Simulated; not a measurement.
# Si2Y2Pt2, PBEsol: a self-consistent calculation at fixed positions

Program: an electronic-structure code (development build), plane waves with its own PAW datasets. The cell is a known structure type with other elements put in, at an estimated volume. It was generated, and needn't be a real material.

## Input

Lengths are in Å, energies in eV and positions fractional. Keys for the starting density, mixing and convergence are left out.

```yaml
crystal:
  lattice:
    - [4.170884, 0.0, 0.0]
    - [-2.085442, 3.612094, 0.0]
    - [0.0, 0.0, 7.339899]
  atoms:
    - { symbol: Si, position: [0.3333, 0.6667, 0.775] }
    - { symbol: Si, position: [0.6666, 0.3333, 0.275] }
    - { symbol: "Y", position: [0.0, 0.0, 0.0] }
    - { symbol: "Y", position: [0.0, 0.0, 0.5] }
    - { symbol: Pt, position: [0.3333, 0.6667, 0.234] }
    - { symbol: Pt, position: [0.6666, 0.3333, 0.734] }
kpoints:
  mp_grid: { grid: [5, 5, 3], shift: [0.0, 0.0, 0.5] }
magnetization:
  spin_polarized: false
scf:
  occupations: { method: fermi_dirac }
  lower_state_search: "off"
hamiltonian:
  pseudopotentials: { kind: paw }
  xc: pbesol
basis:
  ecutwfc: 420
```

## Result

- Free energy: -33607.7966 eV per cell, -5601.2994 eV per atom (its zero depends on the PAW datasets)
- Energy extrapolated to zero smearing: -33607.7311 eV per cell
- Valence electrons: 66
- k-points at the start of the run: 24
- Spin: not polarised

Electrons near each atom are the smooth valence density's integral over a sphere (radii in Å: Si 1.40, Y 1.40, Pt 1.40). The spheres may overlap, only waves up to 11 Å⁻¹ are summed, and the values aren't ionic charges.

| Atom | Electrons |
|---|---|
| Si 1 | 3.70 |
| Si 2 | 3.70 |
| Y 3 | 8.97 |
| Y 4 | 8.97 |
| Pt 5 | 17.27 |
| Pt 6 | 17.27 |

Long-wave Fourier components of the smooth valence density, as the integral over the cell of the density times exp(-iG·r), in electrons:

| h k l | d, Å | Re | Im |
|---|---|---|---|
| 0 0 2 | 3.670 | -15.3 | -3.99 |
| 0 1 0 | 3.612 | -1.54 | 0.00 |
| 1 0 0 | 3.612 | -1.55 | 0.00 |
| 1 -1 0 | 3.612 | -1.55 | 0.00 |
| 0 1 1 | 3.241 | 17.8 | 2.41 |
| 0 1 -1 | 3.241 | -17.8 | 2.41 |
| 1 0 1 | 3.241 | -17.8 | -2.41 |
| 1 0 -1 | 3.241 | 17.8 | -2.40 |
| 1 -1 1 | 3.241 | 17.8 | 2.41 |
| 1 -1 -1 | 3.241 | -17.8 | 2.40 |
| 0 1 2 | 2.574 | 18.2 | 1.61 |
| 0 1 -2 | 2.574 | 18.2 | -1.61 |
| 1 0 2 | 2.574 | 18.2 | 1.62 |
| 1 0 -2 | 2.574 | 18.2 | -1.61 |

This state isn't known to be the ground state.
